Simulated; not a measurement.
# NdBi2I4Cl, PBE: a self-consistent calculation at fixed positions

Program: an electronic-structure code (development build), plane waves with its own PAW datasets. The cell is a known structure type with other elements put in, then strained and with its atoms displaced. It was generated, and needn't be a real material.

## Input

Lengths are in Å, energies in eV and positions fractional. Keys for the starting density, mixing and convergence are left out.

```yaml
crystal:
  lattice:
    - [4.759835, -0.069407, 0.057005]
    - [-0.069407, 5.123025, 0.007527]
    - [0.13111, 0.017312, 11.077733]
  atoms:
    - { symbol: Nd, position: [0.001449, 0.016787, 0.026007] }
    - { symbol: Bi, position: [0.534804, 0.533431, 0.717053] }
    - { symbol: Bi, position: [0.452312, 0.492518, 0.273857] }
    - { symbol: I, position: [0.493947, 0.034048, 0.826724] }
    - { symbol: I, position: [0.994862, 0.505108, 0.851612] }
    - { symbol: I, position: [0.465974, 0.028356, 0.165155] }
    - { symbol: I, position: [0.008063, 0.554489, 0.152496] }
    - { symbol: Cl, position: [0.006109, 0.002969, 0.49037] }
kpoints:
  mp_grid: { grid: [4, 4, 2], shift: [0.5, 0.5, 0.0] }
magnetization:
  spin_polarized: true
scf:
  occupations: { method: fermi_dirac }
hamiltonian:
  pseudopotentials: { kind: paw }
  xc: pbe
basis:
  ecutwfc: 420
```

## Result

- Free energy: -63252.4192 eV per cell, -7906.5524 eV per atom (its zero depends on the PAW datasets)
- Energy extrapolated to zero smearing: -63252.2896 eV per cell
- Valence electrons: 119
- k-points at the start of the run: 16
- Spin: collinear
- Total spin moment of the cell: about 4.3 μB

Electrons near each atom are the smooth valence density's integral over a sphere (radii in Å: Nd 1.40, Bi 1.40, I 1.40, Cl 1.28). The spheres may overlap, only waves up to 11 Å⁻¹ are summed, and the values aren't ionic charges. The spin moments are the program's own, from other spheres that don't overlap.

| Atom | Electrons | Spin moment, μB |
|---|---|---|
| Nd 1 | 11.89 | 3.43 |
| Bi 2 | 12.89 | 0.04 |
| Bi 3 | 13.01 | 0.07 |
| I 4 | 15.24 | -0.01 |
| I 5 | 15.26 | -0.01 |
| I 6 | 15.38 | -0.01 |
| I 7 | 15.41 | 0.00 |
| Cl 8 | 6.10 | 0.02 |

Long-wave Fourier components of the smooth valence density, as its integral over the cell times exp(-iG·r), in electrons:

| h k l | d, Å | Re | Im |
|---|---|---|---|
| 0 0 1 | 11.075 | 35.8 | -2.52 |
| 0 0 2 | 5.538 | -30.0 | -4.55 |
| 0 1 0 | 5.121 | -6.50 | 0.38 |
| 1 0 0 | 4.757 | -5.85 | -4.83 |
| 0 1 1 | 4.655 | 6.47 | -2.70 |
| 0 1 -1 | 4.642 | 4.73 | 0.77 |
| 1 0 1 | 4.410 | 2.21 | -4.39 |
| 1 0 -1 | 4.334 | 18.5 | 1.02 |
| 0 1 2 | 3.767 | 29.7 | -4.11 |
| 0 1 -2 | 3.753 | 21.0 | 1.42 |
| 0 0 3 | 3.692 | -33.7 | -4.96 |
| 1 0 2 | 3.652 | 33.1 | 1.58 |
| 1 0 -2 | 3.567 | 34.6 | 2.53 |
| 1 -1 0 | 3.536 | -13.7 | -8.41 |

This state isn't known to be the ground state. An open f shell has many self-consistent states, and a run often ends in a higher one.
